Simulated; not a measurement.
# CdLa2NiO5, PBE0: a self-consistent calculation at fixed positions

Program: an electronic-structure code (development build), plane waves with its own PAW datasets. The cell is a known structure type with other elements put in, at an estimated volume. It was generated, and needn't be a real material.

## Input

Lengths are in Å, energies in eV and positions fractional. Keys for the starting density, mixing and convergence are left out.

```yaml
crystal:
  lattice:
    - [0.0, 5.820215, 0.0]
    - [3.756845, 0.0, 0.0]
    - [1.878422, 2.910107, -5.714741]
  atoms:
    - { symbol: Cd, position: [0.0, 0.0, 0.0] }
    - { symbol: La, position: [0.7023, 0.2023, 0.5954] }
    - { symbol: La, position: [0.2977, 0.7977, 0.4046] }
    - { symbol: Ni, position: [0.5, 0.5, 0.0] }
    - { symbol: O, position: [0.112, 0.356, 0.288] }
    - { symbol: O, position: [0.6, 0.356, 0.288] }
    - { symbol: O, position: [0.888, 0.644, 0.712] }
    - { symbol: O, position: [0.4, 0.644, 0.712] }
    - { symbol: O, position: [0.5, 0.0, 0.0] }
kpoints:
  mp_grid: { grid: [2, 4, 2], shift: [0, 0, 0] }
magnetization:
  spin_polarized: false
scf:
  occupations: { method: fermi_dirac, width: 0.064 }
hamiltonian:
  pseudopotentials: { kind: paw }
  xc: pbe0
basis:
  ecutwfc: 420
```

## Result

The hybrid ran on the mesh above. Its free energy and density were then corrected to a 4×5×3 mesh, by adding the change that a PBE run showed between the two meshes.

- Free energy: -29443.6363 eV per cell, -3271.5151 eV per atom (its zero depends on the PAW datasets)
- Valence electrons: 90
- k-points at the start of the run: 9
- Spin: not polarised

Electrons near each atom are the smooth valence density's integral over a sphere (radii in Å: Cd 1.40, La 1.40, Ni 1.38, O 0.95). The spheres may overlap, only waves up to 11 Å⁻¹ are summed, and the values aren't ionic charges.

| Atom | Electrons |
|---|---|
| Cd 1 | 18.22 |
| La 2 | 8.43 |
| La 3 | 8.43 |
| Ni 4 | 18.05 |
| O 5 | 5.69 |
| O 6 | 5.69 |
| O 7 | 5.69 |
| O 8 | 5.69 |
| O 9 | 5.82 |

Long-wave Fourier components of the smooth valence density, as its integral over the cell times exp(-iG·r), in electrons:

| h k l | d, Å | Re | Im |
|---|---|---|---|
| 0 0 1 | 5.715 | 20.9 | 0.00 |
| 1 0 0 | 5.186 | -9.57 | 0.00 |
| 1 0 1 | 5.186 | -9.57 | 0.00 |
| 0 1 0 | 3.569 | -4.12 | 0.00 |
| 0 1 1 | 3.569 | -4.13 | 0.00 |
| 1 0 -1 | 3.188 | 3.09 | 0.00 |
| 1 0 2 | 3.188 | 3.09 | 0.00 |
| 1 -1 0 | 3.156 | 14.7 | 0.00 |
| 1 1 1 | 3.156 | 14.7 | 0.00 |
| 2 0 1 | 2.910 | 20.7 | 0.00 |
| 0 0 2 | 2.857 | 17.6 | 0.00 |
| 1 1 0 | 2.763 | 27.1 | 0.00 |
| 1 -1 1 | 2.763 | 27.1 | 0.00 |
| 1 -1 -1 | 2.763 | 27.1 | 0.00 |

This state isn't known to be the ground state.
